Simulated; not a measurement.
# MgO, PBE: a self-consistent calculation at fixed positions

Program: an electronic-structure code (development build), plane waves with its own PAW datasets. The cell matches entry 1011173 of the Crystallography Open Database, at 1.153 times its volume per atom.

## Input

Lengths are in Å, energies in eV and positions fractional. Keys for the starting density, mixing and convergence are left out.

```yaml
crystal:
  lattice:
    - [0.0, 2.212442, 2.212442]
    - [2.212442, 0.0, 2.212442]
    - [2.212442, 2.212442, 0.0]
  atoms:
    - { symbol: Mg, position: [0.0, 0.0, 0.0] }
    - { symbol: O, position: [0.5, 0.5, 0.5] }
kpoints:
  mp_grid: { grid: [7, 7, 7], shift: [0.0, 0.0, 0.0] }
magnetization:
  spin_polarized: false
scf:
  occupations: { method: fermi_dirac }
  lower_state_search: "off"
hamiltonian:
  pseudopotentials: { kind: paw }
  xc: pbe
basis:
  ecutwfc: 420
```

## Result

- Free energy: -2494.0236 eV per cell, -1247.0118 eV per atom (its zero depends on the PAW datasets)
- Energy extrapolated to zero smearing: -2494.0236 eV per cell
- Valence electrons: 16
- k-points at the start of the run: 20
- Spin: not polarised

Electrons near each atom are the smooth valence density's integral over a sphere (radii in Å: Mg 1.40, O 0.95). The spheres may overlap, only waves up to 11 Å⁻¹ are summed, and the values aren't ionic charges.

| Atom | Electrons |
|---|---|
| Mg 1 | 9.31 |
| O 2 | 5.70 |

Long-wave Fourier components of the smooth valence density, as its integral over the cell times exp(-iG·r), in electrons:

| h k l | d, Å | Re | Im |
|---|---|---|---|
| 0 0 1 | 2.555 | 2.56 | 0.00 |
| 0 1 0 | 2.555 | 2.56 | 0.00 |
| 1 0 0 | 2.555 | 2.56 | 0.00 |
| 1 1 1 | 2.555 | 2.56 | 0.00 |
| 0 1 1 | 2.212 | 9.58 | 0.00 |
| 1 0 1 | 2.212 | 9.58 | 0.00 |
| 1 1 0 | 2.212 | 9.58 | 0.00 |
| 0 1 -1 | 1.564 | 6.70 | 0.00 |
| 1 0 -1 | 1.564 | 6.70 | 0.00 |
| 1 1 2 | 1.564 | 6.70 | 0.00 |
| 1 2 1 | 1.564 | 6.70 | 0.00 |
| 1 -1 0 | 1.564 | 6.70 | 0.00 |
| 2 1 1 | 1.564 | 6.70 | 0.00 |
| 0 1 2 | 1.334 | 2.71 | 0.00 |

This state isn't known to be the ground state.
